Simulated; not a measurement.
# Se2Pt, r2SCAN: a self-consistent calculation at fixed positions

Program: an electronic-structure code (development build), plane waves with its own PAW datasets. The cell is strained, with displaced atoms. It was generated, and needn't be a real material.

## Input

Lengths are in Å, energies in eV and positions fractional. Keys for the starting density, mixing and convergence are left out.

```yaml
crystal:
  lattice:
    - [3.779437, -0.013705, -0.006814]
    - [-1.901587, 3.21553, 0.001785]
    - [-0.009196, -0.002528, 5.099201]
  atoms:
    - { symbol: Se, position: [0.345629, 0.67526, 0.243436] }
    - { symbol: Se, position: [0.632885, 0.342127, 0.755748] }
    - { symbol: Pt, position: [0.986233, 0.992048, 0.000932] }
kpoints:
  mp_grid: { grid: [6, 6, 4], shift: [0.0, 0.5, 0.0] }
magnetization:
  spin_polarized: false
scf:
  occupations: { method: fermi_dirac }
  lower_state_search: "off"
hamiltonian:
  pseudopotentials: { kind: paw }
  xc: r2scan
basis:
  ecutwfc: 500
```

## Result

- Free energy: -23494.2462 eV per cell, -7831.4154 eV per atom (its zero depends on the PAW datasets)
- Energy extrapolated to zero smearing: -23494.2382 eV per cell
- Valence electrons: 50
- k-points at the start of the run: 72
- Spin: not polarised

Electrons near each atom are the smooth valence density's integral over a sphere (radii in Å: Se 1.40, Pt 1.40). The spheres may overlap, only waves up to 11 Å⁻¹ are summed, and the values aren't ionic charges.

| Atom | Electrons |
|---|---|
| Se 1 | 15.15 |
| Se 2 | 15.15 |
| Pt 3 | 17.23 |

Long-wave Fourier components of the smooth valence density, as its integral over the cell times exp(-iG·r), in electrons:

| h k l | d, Å | Re | Im |
|---|---|---|---|
| 0 0 1 | 5.099 | 15.9 | -0.08 |
| 1 -1 0 | 3.267 | 3.27 | -0.60 |
| 1 0 0 | 3.246 | -2.50 | 0.05 |
| 0 1 0 | 3.209 | 0.18 | 1.19 |
| 1 -1 -1 | 2.754 | -9.24 | -1.89 |
| 1 -1 1 | 2.748 | 28.5 | 2.62 |
| 1 0 -1 | 2.743 | 25.4 | 1.93 |
| 1 0 1 | 2.734 | -6.60 | -0.36 |
| 0 1 -1 | 2.717 | -8.14 | 1.58 |
| 0 1 1 | 2.715 | 26.9 | -0.45 |
| 0 0 2 | 2.550 | -10.1 | -0.20 |
| 1 -1 -2 | 2.013 | 11.0 | 0.85 |
| 1 0 -2 | 2.009 | 16.9 | 1.29 |
| 1 -1 2 | 2.007 | 13.2 | 1.01 |

This state isn't known to be the ground state.
